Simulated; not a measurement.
# Mn2H2Sn2Co2, PBE: a self-consistent calculation at fixed positions

Program: an electronic-structure code (development build), plane waves with its own PAW datasets. The cell is a known structure type with other elements put in, at an estimated volume. It was generated, and needn't be a real material.

## Input

Lengths are in Å, energies in eV and positions fractional. Keys for the starting density, mixing and convergence are left out.

```yaml
crystal:
  lattice:
    - [3.781225, 0.0, 0.0]
    - [0.0, 3.781225, 0.0]
    - [0.0, 0.0, 7.239549]
  atoms:
    - { symbol: Mn, position: [0.25, 0.25, 0.6709] }
    - { symbol: Mn, position: [0.75, 0.75, 0.3291] }
    - { symbol: H, position: [0.25, 0.75, 0.5] }
    - { symbol: H, position: [0.75, 0.25, 0.5] }
    - { symbol: Sn, position: [0.25, 0.25, 0.1643] }
    - { symbol: Sn, position: [0.75, 0.75, 0.8357] }
    - { symbol: Co, position: [0.75, 0.25, 0.0] }
    - { symbol: Co, position: [0.25, 0.75, 0.0] }
kpoints:
  mp_grid: { grid: [5, 5, 3], shift: [0.0, 0.0, 0.5] }
magnetization:
  spin_polarized: false
scf:
  occupations: { method: fermi_dirac, width: 0.0171 }
  lower_state_search: "off"
hamiltonian:
  pseudopotentials: { kind: paw }
  xc: pbe
basis:
  ecutwfc: 420
```

## Result

- Free energy: -30120.9487 eV per cell, -3765.1186 eV per atom (its zero depends on the PAW datasets)
- Energy extrapolated to zero smearing: -30120.9332 eV per cell
- Valence electrons: 94
- k-points at the start of the run: 12
- Spin: not polarised

Electrons near each atom are the smooth valence density's integral over a sphere (radii in Å: Mn 1.40, H 0.66, Sn 1.40, Co 1.39). The spheres may overlap, only waves up to 11 Å⁻¹ are summed, and the values aren't ionic charges.

| Atom | Electrons |
|---|---|
| Mn 1 | 14.04 |
| Mn 2 | 14.04 |
| H 3 | 0.55 |
| H 4 | 0.55 |
| Sn 5 | 12.99 |
| Sn 6 | 12.99 |
| Co 7 | 17.78 |
| Co 8 | 17.78 |

Long-wave Fourier components of the smooth valence density, as its integral over the cell times exp(-iG·r), in electrons:

| h k l | d, Å | Re | Im |
|---|---|---|---|
| 0 0 1 | 7.239 | 29.9 | 0.00 |
| 0 0 2 | 3.620 | 7.60 | 0.00 |
| 0 1 1 | 3.352 | 4.16 | 0.00 |
| 0 1 -1 | 3.352 | -4.16 | 0.00 |
| 1 0 1 | 3.352 | 4.16 | 0.00 |
| 1 0 -1 | 3.352 | -4.16 | 0.00 |
| 1 1 0 | 2.674 | -8.85 | 0.00 |
| 1 -1 0 | 2.674 | 8.85 | 0.00 |
| 0 1 2 | 2.615 | -28.4 | 0.00 |
| 0 1 -2 | 2.615 | 28.4 | 0.00 |
| 1 0 2 | 2.615 | -28.4 | 0.00 |
| 1 0 -2 | 2.615 | 28.4 | 0.00 |
| 1 1 1 | 2.508 | 23.4 | 0.00 |
| 1 1 -1 | 2.508 | 23.4 | 0.00 |

This state isn't known to be the ground state.
